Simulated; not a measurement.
# La2Cu2Si2, ωPBEh: a self-consistent calculation at fixed positions

Program: an electronic-structure code (development build), plane waves with its own PAW datasets. The cell matches entry 1542213 of the Crystallography Open Database, at 1.012 times its volume per atom.

## Input

Lengths are in Å, energies in eV and positions fractional. Keys for the starting density, mixing and convergence are left out.

```yaml
crystal:
  lattice:
    - [4.281539, 0.0, 0.0]
    - [-2.140769, 3.707923, 0.0]
    - [0.0, 0.0, 8.185619]
  atoms:
    - { symbol: La, position: [0.0, 0.0, 0.0] }
    - { symbol: La, position: [0.0, 0.0, 0.5] }
    - { symbol: Cu, position: [0.3333, 0.6667, 0.25] }
    - { symbol: Cu, position: [0.6666, 0.3333, 0.75] }
    - { symbol: Si, position: [0.3333, 0.6667, 0.75] }
    - { symbol: Si, position: [0.6666, 0.3333, 0.25] }
kpoints:
  mp_grid: { grid: [3, 3, 1], shift: [0, 0, 0] }
magnetization:
  spin_polarized: false
scf:
  occupations: { method: cold, width: 0.0119 }
hamiltonian:
  pseudopotentials: { kind: paw }
  xc: wpbeh
basis:
  ecutwfc: 420
```

## Result

The hybrid ran on the mesh above. Its free energy and density were then corrected to a 5×5×3 mesh, by adding the change that a PBE run showed between the two meshes.

- Free energy: -27026.6804 eV per cell, -4504.4467 eV per atom (its zero depends on the PAW datasets)
- Valence electrons: 68
- k-points at the start of the run: 4
- Spin: not polarised

Electrons near each atom are the smooth valence density's integral over a sphere (radii in Å: La 1.40, Cu 1.40, Si 1.40). The spheres may overlap, only waves up to 11 Å⁻¹ are summed, and the values aren't ionic charges.

| Atom | Electrons |
|---|---|
| La 1 | 8.15 |
| La 2 | 8.15 |
| Cu 3 | 18.70 |
| Cu 4 | 18.70 |
| Si 5 | 3.37 |
| Si 6 | 3.37 |

Long-wave Fourier components of the smooth valence density, as its integral over the cell times exp(-iG·r), in electrons:

| h k l | d, Å | Re | Im |
|---|---|---|---|
| 0 0 2 | 4.093 | -24.8 | 0.00 |
| 0 1 0 | 3.708 | -6.92 | 0.00 |
| 1 0 0 | 3.708 | -6.90 | -0.01 |
| 1 -1 0 | 3.708 | -6.90 | -0.01 |
| 0 1 1 | 3.378 | 24.0 | 0.00 |
| 0 1 -1 | 3.378 | -24.0 | 0.00 |
| 1 0 1 | 3.378 | -23.9 | -0.01 |
| 1 0 -1 | 3.378 | 23.9 | 0.01 |
| 1 -1 1 | 3.378 | 23.9 | 0.01 |
| 1 -1 -1 | 3.378 | -23.9 | -0.01 |
| 0 1 2 | 2.748 | 21.4 | 0.00 |
| 0 1 -2 | 2.748 | 21.4 | 0.00 |
| 1 0 2 | 2.748 | 21.5 | 0.00 |
| 1 0 -2 | 2.748 | 21.5 | 0.00 |

This state isn't known to be the ground state.
